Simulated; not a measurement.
# S3CdAl2, PBE: a self-consistent calculation at fixed positions

Program: an electronic-structure code (development build), plane waves with its own PAW datasets. The cell is a crystal's, with a point defect. It was generated, and needn't be a real material.

## Input

Lengths are in Å, energies in eV and positions fractional. Keys for the starting density, mixing and convergence are left out.

```yaml
crystal:
  lattice:
    - [0.095983, 5.385832, 0.022192]
    - [5.586666, 0.095983, -0.043577]
    - [2.881737, 2.720327, -5.166443]
  atoms:
    - { symbol: S, position: [0.619461, 0.086525, 0.256993] }
    - { symbol: S, position: [0.896958, 0.845026, 0.75513] }
    - { symbol: S, position: [0.12549, 0.617895, 0.258621] }
    - { symbol: Cd, position: [0.501212, 0.507084, 0.989415] }
    - { symbol: Al, position: [0.74832, 0.268635, 0.519573] }
    - { symbol: Al, position: [0.98849, 0.984331, 0.026241] }
kpoints:
  mp_grid: { grid: [4, 4, 4], shift: [0.0, 0.0, 0.0] }
magnetization:
  spin_polarized: false
scf:
  occupations: { method: fermi_dirac }
  lower_state_search: "off"
hamiltonian:
  pseudopotentials: { kind: paw }
  xc: pbe
basis:
  ecutwfc: 420
```

## Result

- Free energy: -12037.7940 eV per cell, -2006.2990 eV per atom (its zero depends on the PAW datasets)
- Energy extrapolated to zero smearing: -12037.7920 eV per cell
- Valence electrons: 44
- k-points at the start of the run: 36
- Spin: not polarised

Electrons near each atom are the smooth valence density's integral over a sphere (radii in Å: S 1.32, Cd 1.40, Al 1.40). The spheres may overlap, only waves up to 11 Å⁻¹ are summed, and the values aren't ionic charges.

| Atom | Electrons |
|---|---|
| S 1 | 5.38 |
| S 2 | 5.39 |
| S 3 | 5.51 |
| Cd 4 | 18.92 |
| Al 5 | 1.88 |
| Al 6 | 2.19 |

Long-wave Fourier components of the smooth valence density, as its integral over the cell times exp(-iG·r), in electrons:

| h k l | d, Å | Re | Im |
|---|---|---|---|
| 0 0 1 | 5.155 | 16.7 | -3.40 |
| 0 1 1 | 4.943 | -17.9 | 2.97 |
| 0 1 0 | 4.878 | -12.5 | 3.82 |
| 1 0 0 | 4.789 | -12.0 | 4.18 |
| 1 0 1 | 4.755 | -18.0 | 1.21 |
| 1 1 1 | 3.945 | 19.1 | 1.23 |
| 1 -1 0 | 3.809 | 11.5 | 0.15 |
| 1 1 2 | 3.140 | 15.2 | -7.82 |
| 1 1 0 | 3.126 | 13.7 | 7.94 |
| 1 -1 -1 | 3.089 | 13.3 | -8.49 |
| 1 -1 1 | 3.039 | 16.3 | 9.26 |
| 0 1 2 | 2.948 | -15.0 | -3.91 |
| 1 0 -1 | 2.908 | -11.2 | -0.95 |
| 0 1 -1 | 2.906 | -11.0 | 0.79 |

This state isn't known to be the ground state.
